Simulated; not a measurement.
# Cs2N2O6, PBE: a self-consistent calculation at fixed positions

Program: an electronic-structure code (development build), plane waves with its own PAW datasets. The cell is a slab in vacuum. It was generated, and needn't be a real material.

## Input

Lengths are in Å, energies in eV and positions fractional. Keys for the starting density, mixing and convergence are left out.

```yaml
crystal:
  lattice:
    - [7.660199, 0.0, 0.0]
    - [0.20989, -5.13859, 0.0]
    - [0.0, 0.0, 19.82354158]
  atoms:
    - { symbol: Cs, position: [0.940983, 0.604931, 0.42878312] }
    - { symbol: Cs, position: [0.423376, 0.422774, 0.42970051] }
    - { symbol: "N", position: [0.716589, 0.020712, 0.5305598] }
    - { symbol: "N", position: [0.228707, 0.032668, 0.52955427] }
    - { symbol: O, position: [0.816397, 0.888832, 0.56369584] }
    - { symbol: O, position: [0.605763, 0.905349, 0.4965367] }
    - { symbol: O, position: [0.321313, 0.144447, 0.57121688] }
    - { symbol: O, position: [0.110682, 0.134721, 0.49215142] }
    - { symbol: O, position: [0.716909, 0.274896, 0.52885547] }
    - { symbol: O, position: [0.218132, 0.779938, 0.53183681] }
kpoints:
  mp_grid: { grid: [3, 4, 1], shift: [0.5, 0.5, 0.0] }
magnetization:
  spin_polarized: false
scf:
  occupations: { method: fermi_dirac, width: 0.0395 }
  lower_state_search: "off"
hamiltonian:
  pseudopotentials: { kind: paw }
  xc: pbe
efield:
  axis: 3
  dipole_correction: true
  amplitude: -0.178
basis:
  ecutwfc: 420
```

## Result

- Free energy: -15506.2309 eV per cell, -1550.6231 eV per atom (its zero depends on the PAW datasets)
- Energy extrapolated to zero smearing: -15506.2309 eV per cell
- Valence electrons: 64
- k-points at the start of the run: 6
- Spin: not polarised

Electrons near each atom are the smooth valence density's integral over a sphere (radii in Å: Cs 1.40, N 1.02, O 0.95). The spheres may overlap, only waves up to 11 Å⁻¹ are summed, and the values aren't ionic charges.

| Atom | Electrons |
|---|---|
| Cs 1 | 6.67 |
| Cs 2 | 6.67 |
| N 3 | 6.79 |
| N 4 | 6.55 |
| O 5 | 6.06 |
| O 6 | 5.99 |
| O 7 | 5.92 |
| O 8 | 5.96 |
| O 9 | 5.85 |
| O 10 | 5.85 |

Long-wave Fourier components of the smooth valence density, as its integral over the cell times exp(-iG·r), in electrons:

| h k l | d, Å | Re | Im |
|---|---|---|---|
| 0 0 1 | 19.823 | -60.0 | 1.52 |
| 0 0 2 | 9.912 | 49.3 | -3.84 |
| 1 0 0 | 7.654 | -0.33 | -0.87 |
| 1 0 1 | 7.140 | 0.20 | 0.16 |
| 1 0 -1 | 7.140 | 0.44 | 1.18 |
| 0 0 3 | 6.608 | -35.0 | 7.11 |
| 1 0 2 | 6.058 | -0.01 | 0.72 |
| 1 0 -2 | 6.058 | -0.57 | -1.02 |
| 0 1 0 | 5.139 | 13.8 | -2.28 |
| 1 0 3 | 5.002 | -0.28 | -1.48 |
| 1 0 -3 | 5.002 | 0.76 | 0.49 |
| 0 1 1 | 4.974 | -13.1 | 10.6 |
| 0 1 -1 | 4.974 | -14.8 | -6.18 |
| 0 0 4 | 4.956 | 20.7 | -10.7 |

This state isn't known to be the ground state.
